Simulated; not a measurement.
# Ag4As4Se4, a composed functional: a self-consistent calculation at fixed positions

Program: an electronic-structure code (development build), plane waves with its own PAW datasets. The cell is a known structure type with other elements put in, at an estimated volume. It was generated, and needn't be a real material.

## Input

Lengths are in Å, energies in eV and positions fractional. Keys for the starting density, mixing and convergence are left out.

```yaml
crystal:
  lattice:
    - [6.326822, 0.0, 0.0]
    - [0.0, 6.326822, 0.0]
    - [0.0, 0.0, 6.326822]
  atoms:
    - { symbol: Ag, position: [0.9939, 0.9939, 0.9939] }
    - { symbol: Ag, position: [0.5061, 0.0061, 0.4939] }
    - { symbol: Ag, position: [0.4939, 0.5061, 0.0061] }
    - { symbol: Ag, position: [0.0061, 0.4939, 0.5061] }
    - { symbol: As, position: [0.61403, 0.61403, 0.61403] }
    - { symbol: As, position: [0.88597, 0.38597, 0.11403] }
    - { symbol: As, position: [0.11403, 0.88597, 0.38597] }
    - { symbol: As, position: [0.38597, 0.11403, 0.88597] }
    - { symbol: Se, position: [0.3838, 0.3838, 0.3838] }
    - { symbol: Se, position: [0.1162, 0.6162, 0.8838] }
    - { symbol: Se, position: [0.8838, 0.1162, 0.6162] }
    - { symbol: Se, position: [0.6162, 0.8838, 0.1162] }
kpoints:
  mp_grid: { grid: [3, 3, 3], shift: [0.0, 0.0, 0.0] }
magnetization:
  spin_polarized: false
scf:
  occupations: { method: fermi_dirac }
  lower_state_search: "off"
hamiltonian:
  pseudopotentials: { kind: paw }
  xc: { exchange: r2scan, correlation: pbe }
basis:
  ecutwfc: 500
```

## Result

- Free energy: -71779.6632 eV per cell, -5981.6386 eV per atom (its zero depends on the PAW datasets)
- Energy extrapolated to zero smearing: -71779.5709 eV per cell
- Valence electrons: 200
- k-points at the start of the run: 4
- Spin: not polarised

Electrons near each atom are the smooth valence density's integral over a sphere (radii in Å: Ag 1.40, As 1.40, Se 1.40). The spheres may overlap, only waves up to 11 Å⁻¹ are summed, and the values aren't ionic charges.

| Atom | Electrons |
|---|---|
| Ag 1 | 18.18 |
| Ag 2 | 18.18 |
| Ag 3 | 18.18 |
| Ag 4 | 18.18 |
| As 5 | 13.85 |
| As 6 | 13.85 |
| As 7 | 13.85 |
| As 8 | 13.85 |
| Se 9 | 15.05 |
| Se 10 | 15.05 |
| Se 11 | 15.05 |
| Se 12 | 15.05 |

Long-wave Fourier components of the smooth valence density, as its integral over the cell times exp(-iG·r), in electrons:

| h k l | d, Å | Re | Im |
|---|---|---|---|
| 0 1 1 | 4.474 | 0.00 | 4.40 |
| 0 1 -1 | 4.474 | 0.00 | 4.40 |
| 1 0 1 | 4.474 | 0.00 | 4.40 |
| 1 0 -1 | 4.474 | 0.00 | -4.40 |
| 1 1 0 | 4.474 | 0.00 | 4.40 |
| 1 -1 0 | 4.474 | 0.00 | 4.40 |
| 1 1 1 | 3.653 | 17.6 | 1.72 |
| 1 1 -1 | 3.653 | 17.6 | -1.72 |
| 1 -1 1 | 3.653 | 17.6 | -1.72 |
| 1 -1 -1 | 3.653 | 17.6 | 1.72 |
| 0 0 2 | 3.163 | 62.8 | 0.00 |
| 0 2 0 | 3.163 | 62.8 | 0.00 |
| 2 0 0 | 3.163 | 62.8 | 0.00 |
| 0 1 2 | 2.829 | 0.00 | 1.31 |

This state isn't known to be the ground state.
